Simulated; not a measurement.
# I2N2Hf2, PBE: a self-consistent calculation at fixed positions

Program: an electronic-structure code (development build), plane waves with its own PAW datasets. The cell is a known structure type with other elements put in, then strained and with its atoms displaced. It was generated, and needn't be a real material.

## Input

Lengths are in Å, energies in eV and positions fractional. Keys for the starting density, mixing and convergence are left out.

```yaml
crystal:
  lattice:
    - [4.406869, 0.025537, 0.026135]
    - [0.02209, 3.85309, -0.035926]
    - [0.054879, -0.08721, 9.451109]
  atoms:
    - { symbol: I, position: [0.243551, 0.252689, 0.34251] }
    - { symbol: I, position: [0.761339, 0.740655, 0.65922] }
    - { symbol: "N", position: [0.253005, 0.259863, 0.961629] }
    - { symbol: "N", position: [0.754127, 0.758906, 0.037667] }
    - { symbol: Hf, position: [0.255025, 0.74421, 0.10035] }
    - { symbol: Hf, position: [0.742999, 0.253975, 0.901548] }
kpoints:
  mp_grid: { grid: [4, 5, 2], shift: [0.5, 0.0, 0.0] }
magnetization:
  spin_polarized: false
scf:
  occupations: { method: fermi_dirac }
  lower_state_search: "off"
hamiltonian:
  pseudopotentials: { kind: paw }
  xc: pbe
basis:
  ecutwfc: 420
```

## Result

- Free energy: -47243.9146 eV per cell, -7873.9858 eV per atom (its zero depends on the PAW datasets)
- Energy extrapolated to zero smearing: -47243.9146 eV per cell
- Valence electrons: 96
- k-points at the start of the run: 20
- Spin: not polarised

Electrons near each atom are the smooth valence density's integral over a sphere (radii in Å: I 1.40, N 1.02, Hf 1.40). The spheres may overlap, only waves up to 11 Å⁻¹ are summed, and the values aren't ionic charges.

| Atom | Electrons |
|---|---|
| I 1 | 15.12 |
| I 2 | 15.12 |
| N 3 | 4.82 |
| N 4 | 4.81 |
| Hf 5 | 23.79 |
| Hf 6 | 23.80 |

Long-wave Fourier components of the smooth valence density, as its integral over the cell times exp(-iG·r), in electrons:

| h k l | d, Å | Re | Im |
|---|---|---|---|
| 0 0 1 | 9.449 | 32.0 | -0.12 |
| 0 0 2 | 4.725 | 10.4 | -0.01 |
| 1 0 0 | 4.406 | -0.11 | -0.03 |
| 1 0 1 | 4.012 | -44.3 | 0.40 |
| 1 0 -1 | 3.975 | 40.2 | 0.12 |
| 0 1 0 | 3.852 | -2.16 | -0.02 |
| 0 1 -1 | 3.591 | -5.16 | 0.38 |
| 0 1 1 | 3.544 | 4.16 | -0.41 |
| 1 0 2 | 3.242 | -12.3 | -0.36 |
| 1 0 -2 | 3.204 | 10.4 | 0.79 |
| 0 0 3 | 3.150 | 15.8 | -0.11 |
| 0 1 -2 | 3.013 | -54.7 | -0.95 |
| 0 1 2 | 2.959 | 53.8 | -0.19 |
| 1 1 0 | 2.917 | 7.38 | 0.86 |

This state isn't known to be the ground state.
